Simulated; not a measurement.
# Co4C4H2Li2, r2SCAN: a self-consistent calculation at fixed positions

Program: an electronic-structure code (development build), plane waves with its own PAW datasets. The cell is a known structure type with other elements put in, at an estimated volume. It was generated, and needn't be a real material.

## Input

Lengths are in Å, energies in eV and positions fractional. Keys for the starting density, mixing and convergence are left out.

```yaml
crystal:
  lattice:
    - [3.449005, 0.0, 0.0]
    - [0.99946, 4.992753, 0.0]
    - [0.455254, 1.709639, 7.513878]
  atoms:
    - { symbol: Co, position: [0.89721, 0.81525, 0.71909] }
    - { symbol: Co, position: [0.10279, 0.18475, 0.28091] }
    - { symbol: Co, position: [0.59625, 0.27147, 0.64509] }
    - { symbol: Co, position: [0.40375, 0.72853, 0.35491] }
    - { symbol: C, position: [0.7996, 0.06094, 0.75257] }
    - { symbol: C, position: [0.2004, 0.93906, 0.24743] }
    - { symbol: C, position: [0.9194, 0.10644, 0.93227] }
    - { symbol: C, position: [0.0806, 0.89356, 0.06773] }
    - { symbol: H, position: [0.860289, 0.321404, 0.94742] }
    - { symbol: H, position: [0.139711, 0.678596, 0.05258] }
    - { symbol: Li, position: [0.4499, 0.6788, 0.6228] }
    - { symbol: Li, position: [0.5501, 0.3212, 0.3772] }
kpoints:
  mp_grid: { grid: [5, 4, 3], shift: [0.0, 0.0, 0.5] }
magnetization:
  spin_polarized: false
scf:
  occupations: { method: fermi_dirac, width: 0.0465 }
  lower_state_search: "off"
hamiltonian:
  pseudopotentials: { kind: paw }
  xc: r2scan
basis:
  ecutwfc: 500
```

## Result

- Free energy: -21941.3656 eV per cell, -1828.4471 eV per atom (its zero depends on the PAW datasets)
- Energy extrapolated to zero smearing: -21941.3446 eV per cell
- Valence electrons: 92
- k-points at the start of the run: 31
- Spin: not polarised

Electrons near each atom are the smooth valence density's integral over a sphere (radii in Å: Co 1.39, C 1.06, H 0.66, Li 1.40). The spheres may overlap, only waves up to 11 Å⁻¹ are summed, and the values aren't ionic charges.

| Atom | Electrons |
|---|---|
| Co 1 | 18.02 |
| Co 2 | 18.02 |
| Co 3 | 18.08 |
| Co 4 | 18.08 |
| C 5 | 8.06 |
| C 6 | 8.06 |
| C 7 | 4.44 |
| C 8 | 4.44 |
| H 9 | 0.85 |
| H 10 | 0.85 |
| Li 11 | 4.25 |
| Li 12 | 4.25 |

Long-wave Fourier components of the smooth valence density, as its integral over the cell times exp(-iG·r), in electrons:

| h k l | d, Å | Re | Im |
|---|---|---|---|
| 0 0 1 | 7.514 | -21.4 | 0.00 |
| 0 1 0 | 4.868 | 16.5 | 0.00 |
| 0 1 1 | 4.575 | 3.55 | 0.00 |
| 0 0 2 | 3.757 | -33.4 | 0.00 |
| 0 1 -1 | 3.726 | 6.73 | 0.00 |
| 1 0 0 | 3.381 | 2.41 | 0.00 |
| 0 1 2 | 3.356 | -21.2 | 0.00 |
| 1 0 1 | 3.101 | -16.0 | 0.00 |
| 1 0 -1 | 3.067 | 47.7 | 0.00 |
| 1 1 0 | 3.060 | 22.2 | 0.00 |
| 1 1 1 | 2.999 | -46.5 | 0.00 |
| 0 1 -2 | 2.699 | -1.49 | 0.00 |
| 1 1 -1 | 2.694 | 31.2 | 0.00 |
| 1 1 2 | 2.573 | 25.2 | 0.00 |

This state isn't known to be the ground state.
